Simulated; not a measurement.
# OH2, r2SCAN: a self-consistent calculation at fixed positions

Program: an electronic-structure code (development build), plane waves with its own PAW datasets. The system is an isolated atom, molecule or cluster in a periodic box.

## Input

Lengths are in Å, energies in eV and positions fractional. Keys for the starting density, mixing and convergence are left out.

```yaml
crystal:
  lattice:
    - [9.894233, 0.0, 0.0]
    - [0.0, 10.842517, 0.0]
    - [0.0, 0.0, 10.232256]
  atoms:
    - { symbol: O, position: [0.519744516, 0.52305761, 0.464390211] }
    - { symbol: H, position: [0.51965233, 0.438252471, 0.478873572] }
    - { symbol: H, position: [0.480255484, 0.561747529, 0.535609789] }
kpoints:
  mp_grid: { grid: [1, 1, 1], shift: [0.0, 0.0, 0.0] }
magnetization:
  spin_polarized: false
scf:
  occupations: { method: gaussian, width: 0.0191 }
  lower_state_search: "off"
hamiltonian:
  pseudopotentials: { kind: paw }
  xc: r2scan
basis:
  ecutwfc: 500
```

## Result

- Free energy: -600.3141 eV per cell, -200.1047 eV per atom (its zero depends on the PAW datasets)
- Energy extrapolated to zero smearing: -600.3141 eV per cell
- Valence electrons: 8
- k-points at the start of the run: 1
- Spin: not polarised

Electrons near each atom are the smooth valence density's integral over a sphere (radii in Å: O 0.95, H 0.66). The spheres may overlap, only waves up to 11 Å⁻¹ are summed, and the values aren't ionic charges.

| Atom | Electrons |
|---|---|
| O 1 | 6.06 |
| H 2 | 1.15 |
| H 3 | 1.16 |

Long-wave Fourier components of the smooth valence density, as its integral over the cell times exp(-iG·r), in electrons:

| h k l | d, Å | Re | Im |
|---|---|---|---|
| 0 1 0 | 10.842 | -7.62 | 0.94 |
| 0 0 1 | 10.232 | -7.55 | -1.37 |
| 1 0 0 | 9.894 | -7.64 | 0.80 |
| 0 1 1 | 7.442 | 7.33 | 0.45 |
| 0 1 -1 | 7.442 | 7.06 | -2.20 |
| 1 1 0 | 7.309 | 7.21 | -1.65 |
| 1 -1 0 | 7.309 | 7.35 | 0.13 |
| 1 0 1 | 7.113 | 7.39 | 0.56 |
| 1 0 -1 | 7.113 | 7.04 | -2.06 |
| 1 1 1 | 5.947 | -7.11 | 0.32 |
| 1 1 -1 | 5.947 | -6.52 | 2.80 |
| 1 -1 1 | 5.947 | -6.98 | -1.40 |
| 1 -1 -1 | 5.947 | -6.90 | 1.18 |
| 0 2 0 | 5.421 | 6.59 | -1.70 |

This state isn't known to be the ground state.
